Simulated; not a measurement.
# Ba2Mn2Te2F2, r2SCAN +U: a self-consistent calculation at fixed positions

Program: an electronic-structure code (development build), plane waves with its own PAW datasets. The cell is a known structure type with other elements put in, then strained and with its atoms displaced. It was generated, and needn't be a real material.

## Input

Lengths are in Å, energies in eV and positions fractional. Keys for the starting density, mixing and convergence are left out.

```yaml
crystal:
  lattice:
    - [4.350746, -0.042266, 0.068473]
    - [-0.042266, 4.398026, 0.055099]
    - [0.155713, 0.1253, 10.007254]
  atoms:
    - { symbol: Ba, position: [0.253955, 0.255046, 0.342381] }
    - { symbol: Ba, position: [0.768946, 0.732623, 0.664321] }
    - { symbol: Mn, position: [0.206381, 0.762985, 0.008223], spin: 0.54 }
    - { symbol: Mn, position: [0.771674, 0.230445, 0.999524], spin: 0.54 }
    - { symbol: Te, position: [0.761526, 0.732144, 0.147454] }
    - { symbol: Te, position: [0.221936, 0.253291, 0.862039] }
    - { symbol: F, position: [0.256511, 0.764908, 0.502001] }
    - { symbol: F, position: [0.753087, 0.252567, 0.503554] }
kpoints:
  mp_grid: { grid: [4, 4, 2], shift: [0.5, 0.5, 0.0] }
magnetization:
  spin_polarized: true
  magnetic_field: -4.97
scf:
  occupations: { method: gaussian, width: 0.0178 }
hamiltonian:
  pseudopotentials: { kind: paw }
  xc: r2scan
  hubbard:
    projectors: all-electron-ortho-atomic
    sites: [{ species: Mn, l: d, u_eff: 3.03 }]
basis:
  ecutwfc: 500
```

## Result

- Free energy: -35353.3576 eV per cell, -4419.1697 eV per atom (its zero depends on the PAW datasets)
- Energy extrapolated to zero smearing: -35353.3576 eV per cell
- Valence electrons: 96
- k-points at the start of the run: 16
- Spin: collinear
- Total spin moment of the cell: about -8.0 μB

Electrons near each atom are the smooth valence density's integral over a sphere (radii in Å: Ba 1.40, Mn 1.40, Te 1.40, F 0.96). The spheres may overlap, only waves up to 11 Å⁻¹ are summed, and the values aren't ionic charges. The spin moments are the program's own, from other spheres that don't overlap.

| Atom | Electrons | Spin moment, μB |
|---|---|---|
| Ba 1 | 7.33 | 0.01 |
| Ba 2 | 7.33 | 0.01 |
| Mn 3 | 14.44 | -3.74 |
| Mn 4 | 14.42 | -3.78 |
| Te 5 | 14.45 | 0.00 |
| Te 6 | 14.45 | 0.00 |
| F 7 | 6.72 | 0.00 |
| F 8 | 6.72 | 0.00 |

Long-wave Fourier components of the smooth valence density, as its integral over the cell times exp(-iG·r), in electrons:

| h k l | d, Å | Re | Im |
|---|---|---|---|
| 0 0 1 | 10.001 | 24.6 | -0.83 |
| 0 0 2 | 5.001 | 27.5 | -1.12 |
| 0 1 0 | 4.396 | 0.60 | -0.07 |
| 1 0 0 | 4.348 | 8.45 | 0.47 |
| 0 1 1 | 4.063 | 11.5 | 0.15 |
| 1 0 1 | 4.035 | 15.2 | 1.49 |
| 0 1 -1 | 3.987 | -8.63 | -0.79 |
| 1 0 -1 | 3.942 | -1.97 | -1.24 |
| 0 1 2 | 3.344 | 31.7 | -0.44 |
| 1 0 2 | 3.334 | 29.7 | -0.89 |
| 0 0 3 | 3.334 | -0.22 | 0.16 |
| 0 1 -2 | 3.261 | -24.3 | -2.50 |
| 1 0 -2 | 3.231 | -21.4 | -1.35 |
| 1 -1 0 | 3.123 | -4.97 | -1.97 |

A later search on this cell and these settings reached a state 5.4 meV per atom lower, so the state above isn't the ground state.
